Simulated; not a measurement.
# SnI4, a composed functional: a self-consistent calculation at fixed positions

Program: an electronic-structure code (development build), plane waves with its own PAW datasets. The cell is strained, with displaced atoms. It was generated, and needn't be a real material.

## Input

Lengths are in Å, energies in eV and positions fractional. Keys for the starting density, mixing and convergence are left out.

```yaml
crystal:
  lattice:
    - [6.159386, -0.030571, 0.076243]
    - [-0.030571, 5.908363, 0.022848]
    - [0.076243, 0.022848, 5.84197]
  atoms:
    - { symbol: Sn, position: [0.006297, 0.013854, 0.970648] }
    - { symbol: I, position: [0.231387, 0.234277, 0.266471] }
    - { symbol: I, position: [0.769346, 0.773501, 0.25531] }
    - { symbol: I, position: [0.229731, 0.720241, 0.737853] }
    - { symbol: I, position: [0.79204, 0.248816, 0.751816] }
kpoints:
  mp_grid: { grid: [2, 2, 2], shift: [0, 0, 0] }
magnetization:
  spin_polarized: false
scf:
  occupations: { method: fermi_dirac }
hamiltonian:
  pseudopotentials: { kind: paw }
  xc: { preset: r2scan0, exx: 0.228 }
basis:
  ecutwfc: 500
```

## Result

The hybrid ran on the mesh above. Its free energy and density were then corrected to a 3×3×3 mesh, by adding the change that an r2SCAN run showed between the two meshes.

- Free energy: -36151.9142 eV per cell, -7230.3828 eV per atom (its zero depends on the PAW datasets)
- Valence electrons: 82
- k-points at the start of the run: 8
- Spin: not polarised

Electrons near each atom are the smooth valence density's integral over a sphere (radii in Å: Sn 1.40, I 1.40). The spheres may overlap, only waves up to 11 Å⁻¹ are summed, and the values aren't ionic charges.

| Atom | Electrons |
|---|---|
| Sn 1 | 12.58 |
| I 2 | 15.15 |
| I 3 | 15.16 |
| I 4 | 15.14 |
| I 5 | 15.30 |

Long-wave Fourier components of the smooth valence density, as its integral over the cell times exp(-iG·r), in electrons:

| h k l | d, Å | Re | Im |
|---|---|---|---|
| 1 0 0 | 6.158 | 21.1 | -0.88 |
| 0 1 0 | 5.908 | 12.7 | -1.26 |
| 0 0 1 | 5.840 | 8.59 | 2.02 |
| 1 0 1 | 4.293 | 10.0 | 5.44 |
| 1 -1 0 | 4.285 | 10.5 | 5.31 |
| 1 1 0 | 4.241 | 9.64 | 0.10 |
| 1 0 -1 | 4.185 | 8.99 | -2.15 |
| 0 1 1 | 4.170 | 9.98 | -4.60 |
| 0 1 -1 | 4.137 | 9.22 | 2.40 |
| 1 -1 1 | 3.475 | 4.77 | -42.8 |
| 1 1 1 | 3.470 | 9.83 | 44.1 |
| 1 -1 -1 | 3.435 | 11.4 | 43.3 |
| 1 1 -1 | 3.394 | 9.26 | -45.8 |
| 2 0 0 | 3.079 | -30.6 | 2.07 |

This state isn't known to be the ground state.
